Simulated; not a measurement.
# Cr2Ag2Se2F2, a composed functional: a self-consistent calculation at fixed positions

Program: an electronic-structure code (development build), plane waves with its own PAW datasets. The cell is a known structure type with other elements put in, at an estimated volume. It was generated, and needn't be a real material.

## Input

Lengths are in Å, energies in eV and positions fractional. Keys for the starting density, mixing and convergence are left out.

```yaml
crystal:
  lattice:
    - [3.832699, 0.0, 0.0]
    - [0.0, 3.832699, 0.0]
    - [0.0, 0.0, 8.504735]
  atoms:
    - { symbol: Cr, position: [0.25, 0.25, 0.34758] }
    - { symbol: Cr, position: [0.75, 0.75, 0.65242] }
    - { symbol: Ag, position: [0.75, 0.25, 0.0] }
    - { symbol: Ag, position: [0.25, 0.75, 0.0] }
    - { symbol: Se, position: [0.75, 0.75, 0.1968] }
    - { symbol: Se, position: [0.25, 0.25, 0.8032] }
    - { symbol: F, position: [0.75, 0.25, 0.5] }
    - { symbol: F, position: [0.25, 0.75, 0.5] }
kpoints:
  mp_grid: { grid: [5, 5, 2], shift: [0.5, 0.5, 0.5] }
magnetization:
  spin_polarized: false
scf:
  occupations: { method: fermi_dirac }
  lower_state_search: "off"
hamiltonian:
  pseudopotentials: { kind: paw }
  xc:
    exchange: { pbe: { weight: 1.0, kappa: 0.507, mu: 0.1393 } }
    correlation: lyp
basis:
  ecutwfc: 420
```

## Result

- Free energy: -34179.7016 eV per cell, -4272.4627 eV per atom (its zero depends on the PAW datasets)
- Energy extrapolated to zero smearing: -34179.3936 eV per cell
- Valence electrons: 112
- k-points at the start of the run: 6
- Spin: not polarised

Electrons near each atom are the smooth valence density's integral over a sphere (radii in Å: Cr 1.40, Ag 1.40, Se 1.40, F 0.96). The spheres may overlap, only waves up to 11 Å⁻¹ are summed, and the values aren't ionic charges.

| Atom | Electrons |
|---|---|
| Cr 1 | 12.74 |
| Cr 2 | 12.74 |
| Ag 3 | 18.43 |
| Ag 4 | 18.43 |
| Se 5 | 15.19 |
| Se 6 | 15.19 |
| F 7 | 6.65 |
| F 8 | 6.65 |

Long-wave Fourier components of the smooth valence density, as its integral over the cell times exp(-iG·r), in electrons:

| h k l | d, Å | Re | Im |
|---|---|---|---|
| 0 0 1 | 8.505 | 17.1 | 0.00 |
| 0 0 2 | 4.252 | 14.9 | 0.00 |
| 0 1 1 | 3.494 | 5.80 | 0.00 |
| 0 1 -1 | 3.494 | -5.80 | 0.00 |
| 1 0 1 | 3.494 | 5.80 | 0.00 |
| 1 0 -1 | 3.494 | -5.80 | 0.00 |
| 0 1 2 | 2.847 | 29.9 | 0.00 |
| 0 1 -2 | 2.847 | -29.9 | 0.00 |
| 1 0 2 | 2.847 | 29.9 | 0.00 |
| 1 0 -2 | 2.847 | -29.9 | 0.00 |
| 0 0 3 | 2.835 | 13.3 | 0.00 |
| 1 1 0 | 2.710 | -4.21 | 0.00 |
| 1 -1 0 | 2.710 | 4.21 | 0.00 |
| 1 1 1 | 2.582 | 15.7 | 0.00 |

This state isn't known to be the ground state.
